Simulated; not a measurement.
# Si4O2N4, r2SCAN: a self-consistent calculation at fixed positions

Program: an electronic-structure code (development build), plane waves with its own PAW datasets. The cell matches entry 1001781 of the Crystallography Open Database, at 0.979 times its volume per atom.

## Input

Lengths are in Å, energies in eV and positions fractional. Keys for the starting density, mixing and convergence are left out.

```yaml
crystal:
  lattice:
    - [4.410984, 2.741721, 0.0]
    - [4.410984, -2.741721, 0.0]
    - [0.0, 0.0, -4.838974]
  atoms:
    - { symbol: Si, position: [0.33, 0.032, 0.729] }
    - { symbol: Si, position: [0.67, 0.968, 0.229] }
    - { symbol: Si, position: [0.968, 0.67, 0.729] }
    - { symbol: Si, position: [0.032, 0.33, 0.229] }
    - { symbol: O, position: [0.204, 0.796, 0.77] }
    - { symbol: O, position: [0.796, 0.204, 0.27] }
    - { symbol: "N", position: [0.3465, 0.0931, 0.374] }
    - { symbol: "N", position: [0.6535, 0.9069, 0.874] }
    - { symbol: "N", position: [0.9069, 0.6535, 0.374] }
    - { symbol: "N", position: [0.0931, 0.3465, 0.874] }
kpoints:
  mp_grid: { grid: [4, 4, 4], shift: [0.0, 0.0, 0.5] }
magnetization:
  spin_polarized: false
scf:
  occupations: { method: fermi_dirac, width: 0.034 }
  lower_state_search: "off"
hamiltonian:
  pseudopotentials: { kind: paw }
  xc: r2scan
basis:
  ecutwfc: 500
```

## Result

- Free energy: -5245.5062 eV per cell, -524.5506 eV per atom (its zero depends on the PAW datasets)
- Energy extrapolated to zero smearing: -5245.5062 eV per cell
- Valence electrons: 48
- k-points at the start of the run: 14
- Spin: not polarised

Electrons near each atom are the smooth valence density's integral over a sphere (radii in Å: Si 1.40, O 0.95, N 1.02). The spheres may overlap, only waves up to 11 Å⁻¹ are summed, and the values aren't ionic charges.

| Atom | Electrons |
|---|---|
| Si 1 | 6.23 |
| Si 2 | 6.23 |
| Si 3 | 6.23 |
| Si 4 | 6.23 |
| O 5 | 5.99 |
| O 6 | 5.99 |
| N 7 | 5.45 |
| N 8 | 5.45 |
| N 9 | 5.45 |
| N 10 | 5.45 |

Long-wave Fourier components of the smooth valence density, as its integral over the cell times exp(-iG·r), in electrons:

| h k l | d, Å | Re | Im |
|---|---|---|---|
| 0 1 0 | 4.657 | 7.46 | 0.00 |
| 1 0 0 | 4.657 | 7.46 | 0.00 |
| 1 1 0 | 4.411 | -10.4 | 0.00 |
| 0 1 1 | 3.356 | -9.28 | -0.55 |
| 0 1 -1 | 3.356 | 9.28 | -0.55 |
| 1 0 1 | 3.356 | 9.28 | 0.55 |
| 1 0 -1 | 3.356 | -9.28 | 0.55 |
| 1 -1 0 | 2.742 | -8.28 | 0.00 |
| 1 2 0 | 2.591 | -3.62 | 0.00 |
| 2 1 0 | 2.591 | -3.62 | 0.00 |
| 0 0 2 | 2.420 | -9.34 | 13.4 |
| 1 -1 1 | 2.385 | -2.62 | 7.94 |
| 1 -1 -1 | 2.385 | 2.62 | 7.94 |
| 0 2 0 | 2.329 | -5.77 | 0.00 |

This state isn't known to be the ground state.
